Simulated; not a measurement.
# Li2V2O6, r2SCAN: a self-consistent calculation at fixed positions

Program: an electronic-structure code (development build), plane waves with its own PAW datasets. The cell is a known structure type with other elements put in, at an estimated volume. It was generated, and needn't be a real material.

## Input

Lengths are in Å, energies in eV and positions fractional. Keys for the starting density, mixing and convergence are left out.

```yaml
crystal:
  lattice:
    - [3.63806759, 3.63806759, 0.0]
    - [0.0, 3.63806759, 3.63806759]
    - [3.63806759, 0.0, 3.63806759]
  atoms:
    - { symbol: Li, position: [0.0, 0.0, 0.0] }
    - { symbol: Li, position: [0.5, 0.5, 0.5] }
    - { symbol: V, position: [0.25, 0.25, 0.25], spin: 2.0 }
    - { symbol: V, position: [0.75, 0.75, 0.75], spin: 2.0 }
    - { symbol: O, position: [0.0, 0.5, 0.5] }
    - { symbol: O, position: [0.5, 0.0, 0.0] }
    - { symbol: O, position: [0.0, 0.5, 0.0] }
    - { symbol: O, position: [0.5, 0.0, 0.5] }
    - { symbol: O, position: [0.0, 0.0, 0.5] }
    - { symbol: O, position: [0.5, 0.5, 0.0] }
kpoints:
  mp_grid: { grid: [4, 4, 4], shift: [0.0, 0.0, 0.0] }
magnetization:
  spin_polarized: true
scf:
  occupations: { method: methfessel_paxton, width: 0.2571 }
hamiltonian:
  pseudopotentials: { kind: paw }
  xc: r2scan
basis:
  ecutwfc: 500
```

## Result

- Free energy: -9662.8983 eV per cell, -966.2898 eV per atom (its zero depends on the PAW datasets)
- Energy extrapolated to zero smearing: -9662.9000 eV per cell
- Valence electrons: 68
- k-points at the start of the run: 8
- Spin: collinear, with every site's spin moment under 0.01 μB

Electrons near each atom are the smooth valence density's integral over a sphere (radii in Å: Li 1.40, V 1.40, O 0.95). The spheres may overlap, only waves up to 11 Å⁻¹ are summed, and the values aren't ionic charges.

| Atom | Electrons |
|---|---|
| Li 1 | 2.41 |
| Li 2 | 2.41 |
| V 3 | 14.56 |
| V 4 | 14.56 |
| O 5 | 5.80 |
| O 6 | 5.80 |
| O 7 | 5.80 |
| O 8 | 5.80 |
| O 9 | 5.80 |
| O 10 | 5.80 |

Long-wave Fourier components of the smooth valence density, as the integral over the cell of the density times exp(-iG·r), in electrons:

| h k l | d, Å | Re | Im |
|---|---|---|---|
| 0 1 1 | 3.638 | -24.2 | 0.00 |
| 1 0 1 | 3.638 | -24.2 | 0.00 |
| 1 1 0 | 3.638 | -24.2 | 0.00 |
| 0 1 -1 | 2.572 | 9.60 | 0.00 |
| 1 0 -1 | 2.572 | 9.60 | 0.00 |
| 1 1 2 | 2.572 | 9.60 | 0.00 |
| 1 2 1 | 2.572 | 9.60 | 0.00 |
| 1 -1 0 | 2.572 | 9.60 | 0.00 |
| 2 1 1 | 2.572 | 9.60 | 0.00 |
| 0 0 2 | 2.100 | 10.7 | 0.00 |
| 0 2 0 | 2.100 | 10.7 | 0.00 |
| 2 0 0 | 2.100 | 10.7 | 0.00 |
| 2 2 2 | 2.100 | 10.7 | 0.00 |
| 0 2 2 | 1.819 | 28.6 | 0.00 |

This state isn't known to be the ground state.
